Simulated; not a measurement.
# Sb4Se6, r2SCAN: a self-consistent calculation at fixed positions

Program: an electronic-structure code (development build), plane waves with its own PAW datasets. The cell is a known structure type with other elements put in, at an estimated volume. It was generated, and needn't be a real material.

## Input

Lengths are in Å, energies in eV and positions fractional. Keys for the starting density, mixing and convergence are left out.

```yaml
crystal:
  lattice:
    - [0.0, 7.188893, 0.0]
    - [6.242927, -3.594446, 0.0]
    - [4.085045, 0.0, -6.753198]
  atoms:
    - { symbol: Sb, position: [0.44447, 0.08426, 0.87488] }
    - { symbol: Sb, position: [0.63979, 0.08426, 0.37488] }
    - { symbol: Sb, position: [0.13232, 0.40052, 0.88441] }
    - { symbol: Sb, position: [0.2682, 0.40052, 0.38441] }
    - { symbol: Se, position: [0.0811, 0.99, 0.0162] }
    - { symbol: Se, position: [0.9089, 0.99, 0.5162] }
    - { symbol: Se, position: [0.2453, 0.6756, 0.5001] }
    - { symbol: Se, position: [0.4303, 0.6756, 0.0001] }
    - { symbol: Se, position: [0.7581, 0.3482, 0.9916] }
    - { symbol: Se, position: [0.5901, 0.3482, 0.4916] }
kpoints:
  mp_grid: { grid: [3, 4, 3], shift: [0.0, 0.0, 0.0] }
magnetization:
  spin_polarized: false
scf:
  occupations: { method: fermi_dirac, width: 0.0475 }
  lower_state_search: "off"
hamiltonian:
  pseudopotentials: { kind: paw }
  xc: r2scan
basis:
  ecutwfc: 500
```

## Result

- Free energy: -58862.2061 eV per cell, -5886.2206 eV per atom (its zero depends on the PAW datasets)
- Energy extrapolated to zero smearing: -58862.2052 eV per cell
- Valence electrons: 156
- k-points at the start of the run: 19
- Spin: not polarised

Electrons near each atom are the smooth valence density's integral over a sphere (radii in Å: Sb 1.40, Se 1.40). The spheres may overlap, only waves up to 11 Å⁻¹ are summed, and the values aren't ionic charges.

| Atom | Electrons |
|---|---|
| Sb 1 | 13.19 |
| Sb 2 | 13.19 |
| Sb 3 | 13.18 |
| Sb 4 | 13.18 |
| Se 5 | 15.14 |
| Se 6 | 15.14 |
| Se 7 | 15.15 |
| Se 8 | 15.15 |
| Se 9 | 15.14 |
| Se 10 | 15.14 |

Long-wave Fourier components of the smooth valence density, as its integral over the cell times exp(-iG·r), in electrons:

| h k l | d, Å | Re | Im |
|---|---|---|---|
| 1 -1 0 | 5.964 | -12.1 | 14.1 |
| 1 0 0 | 5.964 | -12.1 | -14.1 |
| 0 1 0 | 5.342 | 0.47 | -22.6 |
| 1 0 1 | 5.293 | 10.1 | -2.66 |
| 1 -1 -1 | 5.293 | -10.1 | -2.66 |
| 1 0 -1 | 3.941 | -1.01 | -10.0 |
| 1 -1 1 | 3.941 | 1.01 | -10.0 |
| 0 1 2 | 3.911 | 22.1 | -3.17 |
| 1 -2 -1 | 3.602 | 1.66 | -57.8 |
| 1 1 1 | 3.602 | -1.66 | -57.8 |
| 2 -1 0 | 3.594 | 52.9 | 0.00 |
| 1 0 2 | 3.388 | 11.4 | -15.0 |
| 1 -1 -2 | 3.388 | 11.4 | 15.0 |
| 0 0 2 | 3.377 | 71.9 | 36.2 |

This state isn't known to be the ground state.
